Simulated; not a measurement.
# F3Cu2Rb2, r2SCAN with spin-orbit coupling: a self-consistent calculation at fixed positions

Program: an electronic-structure code (development build), plane waves with its own PAW datasets. The cell is a known structure type with other elements put in, at an estimated volume. It was generated, and needn't be a real material.

## Input

Lengths are in Å, energies in eV and positions fractional. Keys for the starting density, mixing and convergence are left out.

```yaml
crystal:
  lattice:
    - [2.974114, 5.151316, 0.0]
    - [-2.974114, 5.151316, 0.0]
    - [0.0, -3.434207, 4.91972]
  atoms:
    - { symbol: F, position: [0.0, 0.0, 0.5] }
    - { symbol: F, position: [0.5, 0.0, 0.5] }
    - { symbol: F, position: [0.0, 0.5, 0.5] }
    - { symbol: Cu, position: [0.2351, 0.2351, 0.7053], spin: 1, spin_axis: [0.0, -0.57239, 0.81998] }
    - { symbol: Cu, position: [0.7649, 0.7649, 0.2947], spin: 1, spin_axis: [0.0, -0.57239, 0.81998] }
    - { symbol: Rb, position: [0.0, 0.0, 0.0] }
    - { symbol: Rb, position: [0.5, 0.5, 0.5] }
kpoints:
  mp_grid: { grid: [4, 4, 4], shift: [0.0, 0.0, 0.0] }
magnetization:
  noncollinear: true
  spin_orbit: true
scf:
  occupations: { method: fermi_dirac }
hamiltonian:
  pseudopotentials: { kind: paw_fr }
  xc: r2scan
basis:
  ecutwfc: 500
```

## Result

- Free energy: -22237.6972 eV per cell, -3176.8139 eV per atom (its zero depends on the PAW datasets)
- Energy extrapolated to zero smearing: -22237.6686 eV per cell
- Valence electrons: 77
- k-points at the start of the run: 24
- Spin: spinor wavefunctions, with every site's spin moment under 0.01 μB

Electrons near each atom are the smooth valence density's integral over a sphere (radii in Å: F 0.96, Cu 1.40, Rb 1.40). The spheres may overlap, only waves up to 11 Å⁻¹ are summed, and the values aren't ionic charges.

| Atom | Electrons |
|---|---|
| F 1 | 6.73 |
| F 2 | 6.73 |
| F 3 | 6.73 |
| Cu 4 | 18.54 |
| Cu 5 | 18.54 |
| Rb 6 | 7.47 |
| Rb 7 | 7.46 |

Long-wave Fourier components of the smooth valence density, as its integral over the cell times exp(-iG·r), in electrons:

| h k l | d, Å | Re | Im |
|---|---|---|---|
| 0 0 1 | 4.920 | -28.8 | 0.00 |
| 0 1 0 | 4.864 | 9.59 | 0.00 |
| 1 0 0 | 4.864 | 9.59 | 0.00 |
| 1 1 -1 | 4.864 | 9.59 | 0.00 |
| 1 1 0 | 4.224 | -26.9 | 0.00 |
| 0 1 -1 | 4.224 | -26.9 | 0.00 |
| 1 0 -1 | 4.224 | -26.9 | 0.00 |
| 0 1 1 | 3.000 | 30.0 | 0.00 |
| 1 0 1 | 3.000 | 30.0 | 0.00 |
| 1 1 -2 | 3.000 | 30.0 | 0.00 |
| 1 -1 0 | 2.974 | 31.8 | 0.00 |
| 1 2 -1 | 2.974 | 31.8 | 0.00 |
| 2 1 -1 | 2.974 | 31.8 | 0.00 |
| 1 1 1 | 2.561 | 17.0 | 0.00 |

This state isn't known to be the ground state.
